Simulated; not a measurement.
# Li2CaF8Hf, PBEsol: a self-consistent calculation at fixed positions

Program: an electronic-structure code (development build), plane waves with its own PAW datasets. The cell is a known structure type with other elements put in, at an estimated volume, with no exact symmetry. It was generated, and needn't be a real material.

## Input

Lengths are in Å, energies in eV and positions fractional. Keys for the starting density, mixing and convergence are left out.

```yaml
crystal:
  lattice:
    - [0.17151348, 5.23362248, -0.07422964]
    - [5.18652552, 0.17151348, 0.08546037]
    - [2.59094684, 2.77906608, -5.54505153]
  atoms:
    - { symbol: Li, position: [0.525657, 0.469245, 0.984649] }
    - { symbol: Ca, position: [0.005388, 0.025399, 0.992038] }
    - { symbol: F, position: [0.529245, 0.683195, 0.184529] }
    - { symbol: F, position: [0.273682, 0.76435, 0.830153] }
    - { symbol: F, position: [0.267194, 0.134061, 0.168327] }
    - { symbol: F, position: [0.899775, 0.434238, 0.819388] }
    - { symbol: F, position: [0.009262, 0.591155, 0.365085] }
    - { symbol: F, position: [0.393098, 0.366874, 0.657087] }
    - { symbol: F, position: [0.608343, 0.04263, 0.372] }
    - { symbol: F, position: [0.946042, 0.016099, 0.64715] }
    - { symbol: Hf, position: [0.269039, 0.776568, 0.49682] }
    - { symbol: Li, position: [0.753098, 0.241029, 0.511792] }
kpoints:
  mp_grid: { grid: [4, 4, 3], shift: [0.5, 0.0, 0.5] }
magnetization:
  spin_polarized: false
scf:
  occupations: { method: fermi_dirac, width: 0.0154 }
  lower_state_search: "off"
hamiltonian:
  pseudopotentials: { kind: paw }
  xc: pbesol
basis:
  ecutwfc: 420
```

## Result

- Free energy: -24220.5103 eV per cell, -2018.3759 eV per atom (its zero depends on the PAW datasets)
- Energy extrapolated to zero smearing: -24220.5103 eV per cell
- Valence electrons: 98
- k-points at the start of the run: 24
- Spin: not polarised

Electrons near each atom are the smooth valence density's integral over a sphere (radii in Å: Li 1.40, Ca 1.40, F 0.96, Hf 1.40). The spheres may overlap, only waves up to 11 Å⁻¹ are summed, and the values aren't ionic charges.

| Atom | Electrons |
|---|---|
| Li 1 | 3.43 |
| Ca 2 | 8.56 |
| F 3 | 6.69 |
| F 4 | 6.72 |
| F 5 | 6.71 |
| F 6 | 6.74 |
| F 7 | 6.68 |
| F 8 | 6.72 |
| F 9 | 6.75 |
| F 10 | 6.73 |
| Hf 11 | 23.89 |
| Li 12 | 3.87 |

Long-wave Fourier components of the smooth valence density, as its integral over the cell times exp(-iG·r), in electrons:

| h k l | d, Å | Re | Im |
|---|---|---|---|
| 0 0 1 | 5.547 | -19.0 | 1.38 |
| 1 0 1 | 4.781 | 6.15 | 23.1 |
| 0 1 0 | 4.752 | 7.91 | 18.4 |
| 1 0 0 | 4.673 | 2.46 | -24.7 |
| 0 1 1 | 4.631 | 2.70 | -21.2 |
| 1 1 1 | 3.805 | -13.1 | 4.21 |
| 1 -1 0 | 3.560 | -16.5 | -0.12 |
| 1 1 0 | 3.143 | 23.8 | -6.18 |
| 1 1 2 | 3.133 | 22.7 | -6.53 |
| 1 0 2 | 3.061 | -2.33 | -3.93 |
| 0 1 -1 | 3.058 | -5.98 | -8.91 |
| 1 -1 1 | 3.057 | 25.3 | 0.13 |
| 1 0 -1 | 2.977 | 2.33 | 1.89 |
| 0 1 2 | 2.962 | 0.23 | 6.59 |

This state isn't known to be the ground state.
